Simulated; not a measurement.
# Br6C2H2, RPBE: a self-consistent calculation at fixed positions

Program: an electronic-structure code (development build), plane waves with its own PAW datasets. The cell is strained, with displaced atoms. It was generated, and needn't be a real material.

## Input

Lengths are in Å, energies in eV and positions fractional. Keys for the starting density, mixing and convergence are left out.

```yaml
crystal:
  lattice:
    - [6.340748, -0.005287, -0.031844]
    - [-3.174953, 5.551139, -0.023059]
    - [-0.036077, -0.050995, 7.125938]
  atoms:
    - { symbol: Br, position: [0.686802, 0.628515, 0.990596] }
    - { symbol: Br, position: [0.035636, 0.686052, 0.513503] }
    - { symbol: Br, position: [0.369189, 0.062012, 0.989666] }
    - { symbol: Br, position: [0.316143, 0.371597, 0.499134] }
    - { symbol: Br, position: [0.94572, 0.312559, 0.992081] }
    - { symbol: Br, position: [0.631681, 0.948415, 0.498923] }
    - { symbol: C, position: [0.667212, 0.321392, 0.087905] }
    - { symbol: C, position: [0.311919, 0.666281, 0.582594] }
    - { symbol: H, position: [0.658346, 0.34953, 0.240293] }
    - { symbol: H, position: [0.338483, 0.672602, 0.731502] }
kpoints:
  mp_grid: { grid: [3, 3, 3], shift: [0.5, 0.0, 0.5] }
magnetization:
  spin_polarized: false
scf:
  occupations: { method: fermi_dirac, width: 0.0853 }
  lower_state_search: "off"
hamiltonian:
  pseudopotentials: { kind: paw }
  xc: rpbe
basis:
  ecutwfc: 420
```

## Result

- Free energy: -17272.4606 eV per cell, -1727.2461 eV per atom (its zero depends on the PAW datasets)
- Energy extrapolated to zero smearing: -17272.4606 eV per cell
- Valence electrons: 52
- k-points at the start of the run: 14
- Spin: not polarised

Electrons near each atom are the smooth valence density's integral over a sphere (radii in Å: Br 1.40, C 1.06, H 0.66). The spheres may overlap, only waves up to 11 Å⁻¹ are summed, and the values aren't ionic charges.

| Atom | Electrons |
|---|---|
| Br 1 | 6.12 |
| Br 2 | 6.23 |
| Br 3 | 6.21 |
| Br 4 | 6.14 |
| Br 5 | 6.19 |
| Br 6 | 6.11 |
| C 7 | 3.99 |
| C 8 | 4.02 |
| H 9 | 0.85 |
| H 10 | 0.90 |

Long-wave Fourier components of the smooth valence density, as its integral over the cell times exp(-iG·r), in electrons:

| h k l | d, Å | Re | Im |
|---|---|---|---|
| 0 0 1 | 7.125 | -0.08 | 1.34 |
| 0 1 0 | 5.548 | -5.47 | -0.38 |
| 1 -1 0 | 5.509 | -5.28 | -0.70 |
| 1 0 0 | 5.501 | -5.04 | 0.50 |
| 0 1 -1 | 4.408 | 4.19 | -9.41 |
| 1 0 -1 | 4.388 | -4.16 | 8.38 |
| 1 -1 -1 | 4.362 | 3.16 | -8.41 |
| 1 -1 1 | 4.355 | -3.10 | -9.16 |
| 0 1 1 | 4.348 | -3.97 | -9.63 |
| 1 0 1 | 4.321 | 3.52 | 9.31 |
| 0 0 2 | 3.563 | 22.7 | -4.35 |
| 1 -2 0 | 3.197 | -3.04 | 0.05 |
| 1 1 0 | 3.192 | -2.90 | 0.59 |
| 2 -1 0 | 3.170 | -2.20 | -0.16 |

This state isn't known to be the ground state.
